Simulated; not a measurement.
# Ga2N7SrLi2, a composed functional: a self-consistent calculation at fixed positions

Program: an electronic-structure code (development build), plane waves with its own PAW datasets. The cell is a known structure type with other elements put in, then strained and with its atoms displaced. It was generated, and needn't be a real material.

## Input

Lengths are in Å, energies in eV and positions fractional. Keys for the starting density, mixing and convergence are left out.

```yaml
crystal:
  lattice:
    - [-0.022652, 4.14631, 0.090671]
    - [4.021212, -0.022652, 0.003687]
    - [1.990786, 1.852936, -9.448495]
  atoms:
    - { symbol: Ga, position: [0.385249, 0.38765, 0.232144] }
    - { symbol: Ga, position: [0.618861, 0.61659, 0.766801] }
    - { symbol: "N", position: [0.280491, 0.290433, 0.434905] }
    - { symbol: "N", position: [0.715693, 0.719233, 0.566553] }
    - { symbol: "N", position: [0.612377, 0.093298, 0.797603] }
    - { symbol: "N", position: [0.102082, 0.605299, 0.802603] }
    - { symbol: "N", position: [0.399837, 0.902125, 0.199728] }
    - { symbol: "N", position: [0.895557, 0.386018, 0.204847] }
    - { symbol: Sr, position: [0.003375, 0.995348, 0.002543] }
    - { symbol: "N", position: [0.499023, 0.496786, 0.999762] }
    - { symbol: Li, position: [0.750944, 0.252263, 0.499002] }
    - { symbol: Li, position: [0.236819, 0.743588, 0.501705] }
kpoints:
  mp_grid: { grid: [5, 5, 2], shift: [0.0, 0.0, 0.5] }
magnetization:
  spin_polarized: false
scf:
  occupations: { method: fermi_dirac }
  lower_state_search: "off"
hamiltonian:
  pseudopotentials: { kind: paw }
  xc: { exchange: slater, correlation: pbe }
basis:
  ecutwfc: 420
```

## Result

- Free energy: -13702.7302 eV per cell, -1141.8942 eV per atom (its zero depends on the PAW datasets)
- Energy extrapolated to zero smearing: -13702.5431 eV per cell
- Valence electrons: 77
- k-points at the start of the run: 25
- Spin: not polarised

Electrons near each atom are the smooth valence density's integral over a sphere (radii in Å: Ga 1.40, N 1.02, Sr 1.40, Li 1.40). The spheres may overlap, only waves up to 11 Å⁻¹ are summed, and the values aren't ionic charges.

| Atom | Electrons |
|---|---|
| Ga 1 | 12.77 |
| Ga 2 | 12.79 |
| N 3 | 4.46 |
| N 4 | 4.48 |
| N 5 | 4.41 |
| N 6 | 4.38 |
| N 7 | 4.42 |
| N 8 | 4.38 |
| Sr 9 | 8.09 |
| N 10 | 4.33 |
| Li 11 | 3.11 |
| Li 12 | 3.11 |

Long-wave Fourier components of the smooth valence density, as its integral over the cell times exp(-iG·r), in electrons:

| h k l | d, Å | Re | Im |
|---|---|---|---|
| 0 0 1 | 9.489 | 7.92 | -0.12 |
| 0 0 2 | 4.744 | -13.4 | -0.22 |
| 1 0 0 | 4.085 | -14.3 | 0.32 |
| 1 0 1 | 4.011 | -14.9 | -0.04 |
| 0 1 0 | 3.935 | -14.5 | 0.29 |
| 0 1 1 | 3.932 | -14.6 | 0.31 |
| 1 0 -1 | 3.538 | 17.5 | -0.37 |
| 1 0 2 | 3.398 | 17.0 | -0.32 |
| 0 1 -1 | 3.397 | 17.7 | 0.00 |
| 0 1 2 | 3.390 | 16.5 | -0.45 |
| 0 0 3 | 3.163 | -14.5 | 0.02 |
| 1 -1 0 | 2.902 | 15.4 | 0.38 |
| 1 1 1 | 2.869 | 15.3 | -0.66 |
| 1 0 -2 | 2.862 | 11.3 | -1.05 |

This state isn't known to be the ground state.
